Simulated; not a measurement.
# LaZn3, r2SCAN: a self-consistent calculation at fixed positions

Program: an electronic-structure code (development build), plane waves with its own PAW datasets. The cell is a known structure type with other elements put in, at an estimated volume. It was generated, and needn't be a real material.

## Input

Lengths are in Å, energies in eV and positions fractional. Keys for the starting density, mixing and convergence are left out.

```yaml
crystal:
  lattice:
    - [4.043258, 0.0, 0.0]
    - [0.0, 4.043258, 0.0]
    - [0.0, 0.0, 4.043258]
  atoms:
    - { symbol: La, position: [0.0, 0.0, 0.0] }
    - { symbol: Zn, position: [0.0, 0.5, 0.5] }
    - { symbol: Zn, position: [0.5, 0.0, 0.5] }
    - { symbol: Zn, position: [0.5, 0.5, 0.0] }
kpoints:
  mp_grid: { grid: [5, 5, 5], shift: [0.5, 0.5, 0.5] }
magnetization:
  spin_polarized: false
scf:
  occupations: { method: fermi_dirac }
  lower_state_search: "off"
hamiltonian:
  pseudopotentials: { kind: paw }
  xc: r2scan
basis:
  ecutwfc: 500
```

## Result

- Free energy: -16240.6259 eV per cell, -4060.1565 eV per atom (its zero depends on the PAW datasets)
- Energy extrapolated to zero smearing: -16240.5836 eV per cell
- Valence electrons: 47
- k-points at the start of the run: 10
- Spin: not polarised

Electrons near each atom are the smooth valence density's integral over a sphere (radii in Å: La 1.40, Zn 1.40). The spheres may overlap, only waves up to 11 Å⁻¹ are summed, and the values aren't ionic charges.

| Atom | Electrons |
|---|---|
| La 1 | 8.45 |
| Zn 2 | 11.39 |
| Zn 3 | 11.39 |
| Zn 4 | 11.39 |

Long-wave Fourier components of the smooth valence density, as its integral over the cell times exp(-iG·r), in electrons:

| h k l | d, Å | Re | Im |
|---|---|---|---|
| 0 0 1 | 4.043 | -3.59 | 0.00 |
| 0 1 0 | 4.043 | -3.59 | 0.00 |
| 1 0 0 | 4.043 | -3.59 | 0.00 |
| 0 1 1 | 2.859 | -4.57 | 0.00 |
| 0 1 -1 | 2.859 | -4.57 | 0.00 |
| 1 0 1 | 2.859 | -4.57 | 0.00 |
| 1 0 -1 | 2.859 | -4.57 | 0.00 |
| 1 1 0 | 2.859 | -4.57 | 0.00 |
| 1 -1 0 | 2.859 | -4.57 | 0.00 |
| 1 1 1 | 2.334 | 23.8 | 0.00 |
| 1 1 -1 | 2.334 | 23.8 | 0.00 |
| 1 -1 1 | 2.334 | 23.8 | 0.00 |
| 1 -1 -1 | 2.334 | 23.8 | 0.00 |
| 0 0 2 | 2.022 | 20.7 | 0.00 |

This state isn't known to be the ground state.
